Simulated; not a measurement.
# H6Cs2Bi2, PBE: a self-consistent calculation at fixed positions

Program: an electronic-structure code (development build), plane waves with its own PAW datasets. The cell is a known structure type with other elements put in, then strained and with its atoms displaced. It was generated, and needn't be a real material.

## Input

Lengths are in Å, energies in eV and positions fractional. Keys for the starting density, mixing and convergence are left out.

```yaml
crystal:
  lattice:
    - [5.62756, -0.016748, 0.037894]
    - [-0.019505, 6.505521, -0.010039]
    - [-2.616874, -0.004667, 8.181164]
  atoms:
    - { symbol: H, position: [0.8976, 0.250407, 0.634047] }
    - { symbol: H, position: [0.100739, 0.769709, 0.356963] }
    - { symbol: Cs, position: [0.155911, 0.751856, 0.746585] }
    - { symbol: Cs, position: [0.82659, 0.260696, 0.243354] }
    - { symbol: H, position: [0.697439, 0.45439, 0.812919] }
    - { symbol: H, position: [0.292736, 0.969497, 0.163433] }
    - { symbol: H, position: [0.303006, 0.541237, 0.179449] }
    - { symbol: H, position: [0.714766, 0.044074, 0.835225] }
    - { symbol: Bi, position: [0.764605, 0.250499, 0.774283] }
    - { symbol: Bi, position: [0.281111, 0.752759, 0.253217] }
kpoints:
  mp_grid: { grid: [4, 3, 3], shift: [0.0, 0.0, 0.5] }
magnetization:
  spin_polarized: false
scf:
  occupations: { method: fermi_dirac }
  lower_state_search: "off"
hamiltonian:
  pseudopotentials: { kind: paw }
  xc: pbe
basis:
  ecutwfc: 420
```

## Result

- Free energy: -36220.3197 eV per cell, -3622.0320 eV per atom (its zero depends on the PAW datasets)
- Energy extrapolated to zero smearing: -36220.2566 eV per cell
- Valence electrons: 54
- k-points at the start of the run: 19
- Spin: not polarised

Electrons near each atom are the smooth valence density's integral over a sphere (radii in Å: H 0.66, Cs 1.40, Bi 1.40). The spheres may overlap, only waves up to 11 Å⁻¹ are summed, and the values aren't ionic charges.

| Atom | Electrons |
|---|---|
| H 1 | 0.72 |
| H 2 | 0.77 |
| Cs 3 | 6.67 |
| Cs 4 | 6.67 |
| H 5 | 0.83 |
| H 6 | 0.71 |
| H 7 | 0.76 |
| H 8 | 0.78 |
| Bi 9 | 13.65 |
| Bi 10 | 13.51 |

Long-wave Fourier components of the smooth valence density, as its integral over the cell times exp(-iG·r), in electrons:

| h k l | d, Å | Re | Im |
|---|---|---|---|
| 0 0 1 | 8.199 | 2.49 | -0.18 |
| 0 1 0 | 6.505 | -0.04 | -0.13 |
| 1 0 0 | 5.372 | 5.28 | 0.51 |
| 1 0 -1 | 5.271 | 15.9 | -1.71 |
| 0 1 -1 | 5.104 | -13.7 | -2.50 |
| 0 1 1 | 5.089 | 13.8 | -2.30 |
| 1 -1 0 | 4.155 | -30.4 | 1.97 |
| 1 1 0 | 4.129 | 30.3 | -3.17 |
| 1 -1 -1 | 4.105 | -5.89 | -0.03 |
| 0 0 2 | 4.099 | -31.6 | 2.88 |
| 1 1 -1 | 4.086 | 6.55 | -0.20 |
| 1 0 1 | 3.982 | -16.0 | 5.24 |
| 1 0 -2 | 3.861 | 0.96 | 0.08 |
| 0 1 -2 | 3.473 | -0.80 | -0.59 |

This state isn't known to be the ground state.
